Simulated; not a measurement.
# Ir6P5Ca3, a composed functional: a self-consistent calculation at fixed positions

Program: an electronic-structure code (development build), plane waves with its own PAW datasets. The cell is a crystal's, with a point defect. It was generated, and needn't be a real material.

## Input

Lengths are in Å, energies in eV and positions fractional. Keys for the starting density, mixing and convergence are left out.

```yaml
crystal:
  lattice:
    - [6.633244, 0.13277, 0.109794]
    - [-3.20164, 5.594408, 0.255499]
    - [0.116787, 0.381242, 7.155233]
  atoms:
    - { symbol: Ir, position: [0.141789, 0.992744, 0.186837] }
    - { symbol: Ir, position: [0.002958, 0.14245, 0.829245] }
    - { symbol: Ir, position: [0.851319, 0.84886, 0.499332] }
    - { symbol: Ir, position: [0.520599, 0.98016, 0.652811] }
    - { symbol: Ir, position: [0.990028, 0.511706, 0.329606] }
    - { symbol: Ir, position: [0.484157, 0.492306, 0.996898] }
    - { symbol: P, position: [0.217844, 0.870411, 0.446401] }
    - { symbol: P, position: [0.107847, 0.343122, 0.115176] }
    - { symbol: P, position: [0.662508, 0.77916, 0.790811] }
    - { symbol: P, position: [0.881855, 0.224387, 0.528985] }
    - { symbol: P, position: [0.349562, 0.118065, 0.877811] }
    - { symbol: Ca, position: [0.603549, 0.998421, 0.155122] }
    - { symbol: Ca, position: [0.996934, 0.621294, 0.826946] }
    - { symbol: Ca, position: [0.398545, 0.39091, 0.491348] }
kpoints:
  mp_grid: { grid: [3, 3, 3], shift: [0.5, 0.5, 0.0] }
magnetization:
  spin_polarized: false
scf:
  occupations: { method: gaussian, width: 0.0249 }
  lower_state_search: "off"
hamiltonian:
  pseudopotentials: { kind: paw }
  xc: { exchange: rpw86, correlation: pbe }
basis:
  ecutwfc: 420
```

## Result

- Free energy: -81432.2937 eV per cell, -5816.5924 eV per atom (its zero depends on the PAW datasets)
- Energy extrapolated to zero smearing: -81432.2919 eV per cell
- Valence electrons: 157
- k-points at the start of the run: 14
- Spin: not polarised

Electrons near each atom are the smooth valence density's integral over a sphere (radii in Å: Ir 1.40, P 1.39, Ca 1.40). The spheres may overlap, only waves up to 11 Å⁻¹ are summed, and the values aren't ionic charges.

| Atom | Electrons |
|---|---|
| Ir 1 | 16.26 |
| Ir 2 | 16.10 |
| Ir 3 | 16.19 |
| Ir 4 | 16.40 |
| Ir 5 | 16.37 |
| Ir 6 | 16.27 |
| P 7 | 5.48 |
| P 8 | 5.20 |
| P 9 | 5.94 |
| P 10 | 5.71 |
| P 11 | 5.01 |
| Ca 12 | 8.45 |
| Ca 13 | 8.48 |
| Ca 14 | 8.42 |

Long-wave Fourier components of the smooth valence density, as its integral over the cell times exp(-iG·r), in electrons:

| h k l | d, Å | Re | Im |
|---|---|---|---|
| 0 0 1 | 7.121 | -3.46 | 2.19 |
| 1 0 0 | 5.809 | 15.4 | -1.60 |
| 0 1 0 | 5.633 | 17.8 | 0.99 |
| 1 -1 0 | 5.620 | 13.8 | 3.05 |
| 1 0 1 | 4.691 | -17.7 | -24.2 |
| 0 1 1 | 4.667 | -5.38 | -2.92 |
| 1 -1 -1 | 4.473 | 26.1 | -2.32 |
| 1 -1 1 | 4.353 | -1.76 | 5.22 |
| 1 0 -1 | 4.332 | 2.83 | -0.99 |
| 0 1 -1 | 4.205 | -10.0 | -20.8 |
| 0 0 2 | 3.561 | 1.28 | 2.77 |
| 1 1 0 | 3.321 | -11.0 | 4.45 |
| 2 -1 0 | 3.313 | -14.5 | -10.3 |
| 1 -2 0 | 3.216 | -11.6 | 7.53 |

This state isn't known to be the ground state.
